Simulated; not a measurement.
# Mg7O8, PBEsol: a self-consistent calculation at fixed positions

Program: an electronic-structure code (development build), plane waves with its own PAW datasets. The cell is a crystal's, with a point defect. It was generated, and needn't be a real material. It carries a charge of -1 e.

## Input

Lengths are in Å, energies in eV and positions fractional. Keys for the starting density, mixing and convergence are left out.

```yaml
crystal:
  lattice:
    - [0.0, 4.18091124, 4.18091124]
    - [4.18091124, 0.0, 4.18091124]
    - [4.18091124, 4.18091124, 0.0]
  atoms:
    - { symbol: Mg, position: [0.0, 0.0, 0.5] }
    - { symbol: Mg, position: [0.0, 0.5, 0.0] }
    - { symbol: Mg, position: [0.0, 0.5, 0.5] }
    - { symbol: Mg, position: [0.5, 0.0, 0.0] }
    - { symbol: Mg, position: [0.5, 0.0, 0.5] }
    - { symbol: Mg, position: [0.5, 0.5, 0.0] }
    - { symbol: Mg, position: [0.5, 0.5, 0.5] }
    - { symbol: O, position: [0.25, 0.25, 0.25] }
    - { symbol: O, position: [0.256423086, 0.256423086, 0.743576914], spin: 0.1667 }
    - { symbol: O, position: [0.256423086, 0.743576914, 0.256423086], spin: 0.1667 }
    - { symbol: O, position: [0.256423086, 0.743576914, 0.743576914], spin: 0.1667 }
    - { symbol: O, position: [0.743576914, 0.256423086, 0.256423086], spin: 0.1667 }
    - { symbol: O, position: [0.743576914, 0.256423086, 0.743576914], spin: 0.1667 }
    - { symbol: O, position: [0.743576914, 0.743576914, 0.256423086], spin: 0.1667 }
    - { symbol: O, position: [0.75, 0.75, 0.75] }
kpoints:
  mp_grid: { grid: [4, 4, 4], shift: [0.0, 0.0, 0.0] }
magnetization:
  spin_polarized: true
scf:
  occupations: { method: fermi_dirac }
hamiltonian:
  pseudopotentials: { kind: paw }
  xc: pbesol
basis:
  ecutwfc: 420
total_charge: -1
```

## Result

- Free energy: -17879.3868 eV per cell, -1191.9591 eV per atom (its zero depends on the PAW datasets)
- Energy extrapolated to zero smearing: -17879.2820 eV per cell
- Valence electrons: 119
- k-points at the start of the run: 8
- Spin: collinear
- Total spin moment of the cell: about 0.6 μB

Electrons near each atom are the smooth valence density's integral over a sphere (radii in Å: Mg 1.40, O 0.95). The spheres may overlap, only waves up to 11 Å⁻¹ are summed, and the values aren't ionic charges. The spin moments are the program's own, from other spheres that don't overlap.

| Atom | Electrons | Spin moment, μB |
|---|---|---|
| Mg 1 | 9.84 | 0.00 |
| Mg 2 | 9.84 | 0.00 |
| Mg 3 | 9.84 | 0.00 |
| Mg 4 | 9.84 | 0.00 |
| Mg 5 | 9.84 | 0.00 |
| Mg 6 | 9.84 | 0.00 |
| Mg 7 | 10.24 | 0.00 |
| O 8 | 5.80 | 0.01 |
| O 9 | 5.73 | 0.09 |
| O 10 | 5.73 | 0.09 |
| O 11 | 5.73 | 0.09 |
| O 12 | 5.73 | 0.09 |
| O 13 | 5.73 | 0.09 |
| O 14 | 5.73 | 0.09 |
| O 15 | 5.80 | 0.01 |

Long-wave Fourier components of the smooth valence density, as the integral over the cell of the density times exp(-iG·r), in electrons:

| h k l | d, Å | Re | Im |
|---|---|---|---|
| 0 0 1 | 4.828 | -9.72 | 0.00 |
| 0 1 0 | 4.828 | -9.72 | 0.00 |
| 1 0 0 | 4.828 | -9.72 | 0.00 |
| 1 1 1 | 4.828 | -9.72 | 0.00 |
| 0 1 1 | 4.181 | -7.89 | 0.00 |
| 1 0 1 | 4.181 | -7.89 | 0.00 |
| 1 1 0 | 4.181 | -7.89 | 0.00 |
| 0 1 -1 | 2.956 | -6.93 | 0.00 |
| 1 0 -1 | 2.956 | -6.93 | 0.00 |
| 1 1 2 | 2.956 | -6.93 | 0.00 |
| 1 2 1 | 2.956 | -6.93 | 0.00 |
| 1 -1 0 | 2.956 | -6.93 | 0.00 |
| 2 1 1 | 2.956 | -6.93 | 0.00 |
| 0 1 2 | 2.521 | -6.20 | 0.00 |

This state isn't known to be the ground state.
